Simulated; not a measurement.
# Li2La2Ti2O8, PBE: a self-consistent calculation at fixed positions

Program: an electronic-structure code (development build), plane waves with its own PAW datasets. The cell is a slab in vacuum. It was generated, and needn't be a real material.

## Input

Lengths are in Å, energies in eV and positions fractional. Keys for the starting density, mixing and convergence are left out.

```yaml
crystal:
  lattice:
    - [12.40986, 0.0, 0.0]
    - [-0.094636, -3.837272, 0.0]
    - [0.0, 0.0, 19.06932873]
  atoms:
    - { symbol: Li, position: [0.000835, 0.966236, 0.55479205] }
    - { symbol: Li, position: [0.004416, 0.505094, 0.45192041] }
    - { symbol: La, position: [0.366926, 0.499844, 0.5561567] }
    - { symbol: La, position: [0.62571, 0.976445, 0.4458742] }
    - { symbol: Ti, position: [0.794176, 0.498691, 0.54965014] }
    - { symbol: Ti, position: [0.205499, 0.015044, 0.44972944] }
    - { symbol: O, position: [0.750155, 0.989037, 0.54740719] }
    - { symbol: O, position: [0.748384, 0.5, 0.45227337] }
    - { symbol: O, position: [0.246076, 0.53743, 0.44986009] }
    - { symbol: O, position: [0.240998, 0.965574, 0.55701996] }
    - { symbol: O, position: [0.582807, 0.489758, 0.54945725] }
    - { symbol: O, position: [0.418266, 0.002221, 0.45231578] }
    - { symbol: O, position: [0.950244, 0.507608, 0.55353] }
    - { symbol: O, position: [0.047735, 0.978253, 0.44298004] }
kpoints:
  mp_grid: { grid: [2, 5, 1], shift: [0.0, 0.0, 0.0] }
magnetization:
  spin_polarized: false
scf:
  occupations: { method: fermi_dirac }
hamiltonian:
  pseudopotentials: { kind: paw }
  xc: pbe
basis:
  ecutwfc: 420
```

## Result

- Free energy: -22461.7876 eV per cell, -1604.4134 eV per atom (its zero depends on the PAW datasets)
- Energy extrapolated to zero smearing: -22461.7784 eV per cell
- Valence electrons: 100
- k-points at the start of the run: 6
- Spin: not polarised

Electrons near each atom are the smooth valence density's integral over a sphere (radii in Å: Li 1.40, La 1.40, Ti 1.40, O 0.95). The spheres may overlap, only waves up to 11 Å⁻¹ are summed, and the values aren't ionic charges.

| Atom | Electrons |
|---|---|
| Li 1 | 3.04 |
| Li 2 | 3.14 |
| La 3 | 8.13 |
| La 4 | 8.15 |
| Ti 5 | 11.31 |
| Ti 6 | 11.15 |
| O 7 | 5.65 |
| O 8 | 5.63 |
| O 9 | 5.65 |
| O 10 | 5.58 |
| O 11 | 5.45 |
| O 12 | 5.46 |
| O 13 | 5.63 |
| O 14 | 5.60 |

Long-wave Fourier components of the smooth valence density, as the integral over the cell of the density times exp(-iG·r), in electrons:

| h k l | d, Å | Re | Im |
|---|---|---|---|
| 0 0 1 | 19.069 | -93.5 | 0.38 |
| 1 0 0 | 12.406 | -0.55 | -0.27 |
| 1 0 1 | 10.399 | -4.31 | 0.08 |
| 1 0 -1 | 10.399 | 5.17 | 0.04 |
| 0 0 2 | 9.535 | 75.6 | -0.61 |
| 1 0 2 | 7.560 | 8.93 | 0.45 |
| 1 0 -2 | 7.560 | -9.28 | 0.60 |
| 0 0 3 | 6.356 | -50.1 | 0.60 |
| 2 0 0 | 6.203 | -20.6 | -1.22 |
| 2 0 1 | 5.899 | 12.0 | 0.65 |
| 2 0 -1 | 5.899 | 26.8 | 1.60 |
| 1 0 3 | 5.657 | -12.6 | -1.08 |
| 1 0 -3 | 5.657 | 12.7 | -1.46 |
| 2 0 2 | 5.199 | -2.94 | -0.04 |

This state isn't known to be the ground state.
